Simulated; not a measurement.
# As2Cs6, PBE: a self-consistent calculation at fixed positions

Program: an electronic-structure code (development build), plane waves with its own PAW datasets. The cell is a known structure type with other elements put in, at an estimated volume. It was generated, and needn't be a real material.

## Input

Lengths are in Å, energies in eV and positions fractional. Keys for the starting density, mixing and convergence are left out.

```yaml
crystal:
  lattice:
    - [6.288284, 0.0, 0.0]
    - [-3.144142, 5.445818, 0.0]
    - [0.0, 0.0, 11.148924]
  atoms:
    - { symbol: As, position: [0.3333, 0.6667, 0.25] }
    - { symbol: As, position: [0.6666, 0.3333, 0.75] }
    - { symbol: Cs, position: [0.0, 0.0, 0.25] }
    - { symbol: Cs, position: [0.0, 0.0, 0.75] }
    - { symbol: Cs, position: [0.3333, 0.6667, 0.5833] }
    - { symbol: Cs, position: [0.6666, 0.3333, 0.0833] }
    - { symbol: Cs, position: [0.3333, 0.6667, 0.9167] }
    - { symbol: Cs, position: [0.6667, 0.3334, 0.4167] }
kpoints:
  mp_grid: { grid: [4, 4, 2], shift: [0.0, 0.0, 0.5] }
magnetization:
  spin_polarized: false
scf:
  occupations: { method: fermi_dirac, width: 0.0244 }
  lower_state_search: "off"
hamiltonian:
  pseudopotentials: { kind: paw }
  xc: pbe
basis:
  ecutwfc: 420
```

## Result

- Free energy: -43738.8825 eV per cell, -5467.3603 eV per atom (its zero depends on the PAW datasets)
- Energy extrapolated to zero smearing: -43738.8825 eV per cell
- Valence electrons: 84
- k-points at the start of the run: 16
- Spin: not polarised

Electrons near each atom are the smooth valence density's integral over a sphere (radii in Å: As 1.40, Cs 1.40). The spheres may overlap, only waves up to 11 Å⁻¹ are summed, and the values aren't ionic charges.

| Atom | Electrons |
|---|---|
| As 1 | 13.84 |
| As 2 | 13.84 |
| Cs 3 | 6.70 |
| Cs 4 | 6.70 |
| Cs 5 | 6.69 |
| Cs 6 | 6.69 |
| Cs 7 | 6.69 |
| Cs 8 | 6.69 |

Long-wave Fourier components of the smooth valence density, as its integral over the cell times exp(-iG·r), in electrons:

| h k l | d, Å | Re | Im |
|---|---|---|---|
| 0 0 2 | 5.574 | -27.5 | 0.00 |
| 0 1 0 | 5.446 | -13.6 | 0.00 |
| 1 0 0 | 5.446 | -13.6 | -0.01 |
| 1 -1 0 | 5.446 | -13.6 | -0.01 |
| 0 1 1 | 4.893 | 12.8 | 0.00 |
| 0 1 -1 | 4.893 | -12.7 | 0.00 |
| 1 0 1 | 4.893 | -12.8 | -0.01 |
| 1 0 -1 | 4.893 | 12.7 | 0.00 |
| 1 -1 1 | 4.893 | 12.7 | 0.00 |
| 1 -1 -1 | 4.893 | -12.7 | 0.00 |
| 0 1 2 | 3.896 | -1.91 | 0.00 |
| 0 1 -2 | 3.896 | -1.91 | 0.00 |
| 1 0 2 | 3.896 | -1.90 | 0.01 |
| 1 0 -2 | 3.896 | -1.90 | 0.00 |

This state isn't known to be the ground state.
